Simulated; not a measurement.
# Sn2Zr6, HSE06: a self-consistent calculation at fixed positions

Program: an electronic-structure code (development build), plane waves with its own PAW datasets. The cell is a known structure type with other elements put in, at an estimated volume, with no exact symmetry. It was generated, and needn't be a real material.

## Input

Lengths are in Å, energies in eV and positions fractional. Keys for the starting density, mixing and convergence are left out.

```yaml
crystal:
  lattice:
    - [5.68031576, 0.0014843, 0.00278357]
    - [0.0014843, 5.67677386, -0.00061172]
    - [0.00278357, -0.00061172, 5.68280105]
  atoms:
    - { symbol: Sn, position: [0.976629, 0.963722, 0.026305] }
    - { symbol: Sn, position: [0.51043, 0.477342, 0.529286] }
    - { symbol: Zr, position: [0.269315, 0.022774, 0.503394] }
    - { symbol: Zr, position: [0.48801, 0.765273, 0.004613] }
    - { symbol: Zr, position: [0.74396, 0.02107, 0.433295] }
    - { symbol: Zr, position: [0.51211, 0.261801, 0.992744] }
    - { symbol: Zr, position: [0.008491, 0.487431, 0.739324] }
    - { symbol: Zr, position: [0.983326, 0.529375, 0.236925] }
kpoints:
  mp_grid: { grid: [2, 2, 2], shift: [0, 0, 0] }
magnetization:
  spin_polarized: false
scf:
  occupations: { method: fermi_dirac }
hamiltonian:
  pseudopotentials: { kind: paw }
  xc: hse06
basis:
  ecutwfc: 420
```

## Result

The hybrid ran on the mesh above. Its free energy and density were then corrected to a 3×3×3 mesh, by adding the change that a PBE run showed between the two meshes.

- Free energy: -37174.4977 eV per cell, -4646.8122 eV per atom (its zero depends on the PAW datasets)
- Valence electrons: 100
- k-points at the start of the run: 8
- Spin: not polarised

Electrons near each atom are the smooth valence density's integral over a sphere (radii in Å: Sn 1.40, Zr 1.40). The spheres may overlap, only waves up to 11 Å⁻¹ are summed, and the values aren't ionic charges.

| Atom | Electrons |
|---|---|
| Sn 1 | 12.51 |
| Sn 2 | 12.45 |
| Zr 3 | 10.02 |
| Zr 4 | 10.04 |
| Zr 5 | 10.15 |
| Zr 6 | 10.06 |
| Zr 7 | 10.00 |
| Zr 8 | 10.08 |

Long-wave Fourier components of the smooth valence density, as its integral over the cell times exp(-iG·r), in electrons:

| h k l | d, Å | Re | Im |
|---|---|---|---|
| 0 0 1 | 5.683 | 1.03 | -3.38 |
| 1 0 0 | 5.680 | -1.65 | 3.10 |
| 0 1 0 | 5.677 | 0.05 | -0.67 |
| 1 0 1 | 4.019 | 10.2 | -2.01 |
| 0 1 -1 | 4.017 | 1.78 | 12.6 |
| 1 1 0 | 4.016 | 3.46 | 5.15 |
| 0 1 1 | 4.016 | 7.62 | -0.73 |
| 1 0 -1 | 4.016 | 0.69 | 5.08 |
| 1 -1 0 | 4.014 | 2.11 | -4.38 |
| 1 1 1 | 3.281 | 4.71 | 2.89 |
| 1 -1 1 | 3.280 | 0.59 | 1.86 |
| 1 1 -1 | 3.279 | -2.06 | 2.88 |
| 1 -1 -1 | 3.277 | -0.95 | 0.99 |
| 0 0 2 | 2.841 | 24.1 | -2.85 |

This state isn't known to be the ground state.
